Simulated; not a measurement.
# MnCl2, a composed functional: a self-consistent calculation at fixed positions

Program: an electronic-structure code (development build), plane waves with its own PAW datasets. The cell is a known structure type with other elements put in, at an estimated volume. It was generated, and needn't be a real material.

## Input

Lengths are in Å, energies in eV and positions fractional. Keys for the starting density, mixing and convergence are left out.

```yaml
crystal:
  lattice:
    - [3.65267482, 0.0, 0.0]
    - [-1.82633741, 3.16330955, 0.0]
    - [-1.82633741, 1.05443316, 5.9155466]
  atoms:
    - { symbol: Mn, position: [0.0, 0.0, 0.0], spin: 4.5 }
    - { symbol: Cl, position: [0.58833, 0.41167, 0.765], spin: 0.0 }
    - { symbol: Cl, position: [0.41167, 0.58833, 0.235], spin: 0.0 }
kpoints:
  mp_grid: { grid: [4, 4, 2], shift: [0, 0, 0] }
magnetization:
  spin_polarized: true
scf:
  occupations: { method: fermi_dirac }
hamiltonian:
  pseudopotentials: { kind: paw }
  xc: { exchange: pbesol, correlation: pbesol, exx: { coeff: 0.154 } }
basis:
  ecutwfc: 420
```

## Result

The hybrid ran on the mesh above. Its free energy and density were then corrected to a 6×6×3 mesh, by adding the change that a PBEsol run showed between the two meshes.

- Free energy: -6006.7845 eV per cell, -2002.2615 eV per atom (its zero depends on the PAW datasets)
- Valence electrons: 29
- k-points at the start of the run: 14
- Spin: collinear
- Total spin moment of the cell: about 5.0 μB

Electrons near each atom are the smooth valence density's integral over a sphere (radii in Å: Mn 1.40, Cl 1.28). The spheres may overlap, only waves up to 11 Å⁻¹ are summed, and the values aren't ionic charges. The spin moments are the program's own, from other spheres that don't overlap.

| Atom | Electrons | Spin moment, μB |
|---|---|---|
| Mn 1 | 13.91 | 4.44 |
| Cl 2 | 6.26 | 0.10 |
| Cl 3 | 6.26 | 0.10 |

Long-wave Fourier components of the smooth valence density, as its integral over the cell times exp(-iG·r), in electrons:

| h k l | d, Å | Re | Im |
|---|---|---|---|
| 0 0 1 | 5.915 | 14.3 | 0.00 |
| 0 1 0 | 3.114 | 4.23 | 0.00 |
| 1 0 0 | 3.114 | 4.23 | 0.00 |
| 1 -1 -1 | 3.114 | 4.23 | 0.00 |
| 1 0 -1 | 2.980 | 13.3 | 0.00 |
| 0 1 1 | 2.980 | 13.3 | 0.00 |
| 1 -1 0 | 2.980 | 13.3 | 0.00 |
| 0 0 2 | 2.958 | 3.54 | 0.00 |
| 1 0 1 | 2.576 | 6.00 | 0.00 |
| 1 -1 -2 | 2.576 | 6.00 | 0.00 |
| 0 1 -1 | 2.576 | 6.00 | 0.00 |
| 1 0 -2 | 2.361 | 13.0 | 0.00 |
| 0 1 2 | 2.361 | 13.0 | 0.00 |
| 1 -1 1 | 2.361 | 13.0 | 0.00 |

This state isn't known to be the ground state.
